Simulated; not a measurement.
# Pr2Ni2AlB, PBE: a self-consistent calculation at fixed positions

Program: an electronic-structure code (development build), plane waves with its own PAW datasets. The cell is a known structure type with other elements put in, at an estimated volume. It was generated, and needn't be a real material.

## Input

Lengths are in Å, energies in eV and positions fractional. Keys for the starting density, mixing and convergence are left out.

```yaml
crystal:
  lattice:
    - [-2.07957, 3.079919, 4.454279]
    - [4.15914, 0.0, 0.0]
    - [2.07957, 3.079919, -4.454279]
  atoms:
    - { symbol: Pr, position: [0.19019, 0.69019, 0.80981] }
    - { symbol: Pr, position: [0.80981, 0.30981, 0.19019] }
    - { symbol: Ni, position: [0.29263, 0.0, 0.29263] }
    - { symbol: Ni, position: [0.70737, 0.0, 0.70737] }
    - { symbol: Al, position: [0.5, 0.5, 0.5] }
    - { symbol: B, position: [0.0, 0.0, 0.0] }
kpoints:
  mp_grid: { grid: [4, 5, 4], shift: [0.5, 0.5, 0.5] }
magnetization:
  spin_polarized: false
scf:
  occupations: { method: gaussian, width: 0.2084 }
  lower_state_search: "off"
hamiltonian:
  pseudopotentials: { kind: paw }
  xc: pbe
basis:
  ecutwfc: 420
```

## Result

- Free energy: -26243.0026 eV per cell, -4373.8338 eV per atom (its zero depends on the PAW datasets)
- Energy extrapolated to zero smearing: -26242.6636 eV per cell
- Valence electrons: 68
- k-points at the start of the run: 26
- Spin: not polarised

Electrons near each atom are the smooth valence density's integral over a sphere (radii in Å: Pr 1.40, Ni 1.38, Al 1.40, B 1.15). The spheres may overlap, only waves up to 11 Å⁻¹ are summed, and the values aren't ionic charges.

| Atom | Electrons |
|---|---|
| Pr 1 | 10.42 |
| Pr 2 | 10.42 |
| Ni 3 | 18.04 |
| Ni 4 | 18.04 |
| Al 5 | 2.22 |
| B 6 | 3.28 |

Long-wave Fourier components of the smooth valence density, as its integral over the cell times exp(-iG·r), in electrons:

| h k l | d, Å | Re | Im |
|---|---|---|---|
| 0 0 1 | 5.067 | -1.12 | 0.00 |
| 1 0 0 | 5.067 | -1.12 | 0.00 |
| 1 0 -1 | 4.454 | 22.8 | 0.00 |
| 0 1 0 | 3.769 | 25.4 | 0.00 |
| 1 -1 -1 | 3.769 | 25.4 | 0.00 |
| 0 1 1 | 3.447 | -18.4 | 0.00 |
| 1 -1 0 | 3.447 | -18.4 | 0.00 |
| 1 0 1 | 3.080 | -10.0 | 0.00 |
| 0 1 -1 | 2.726 | 1.70 | 0.00 |
| 1 1 0 | 2.726 | 1.70 | 0.00 |
| 1 -1 -2 | 2.726 | 1.70 | 0.00 |
| 2 -1 -1 | 2.726 | 1.70 | 0.00 |
| 1 0 -2 | 2.675 | -14.3 | 0.00 |
| 2 0 -1 | 2.675 | -14.3 | 0.00 |

This state isn't known to be the ground state.
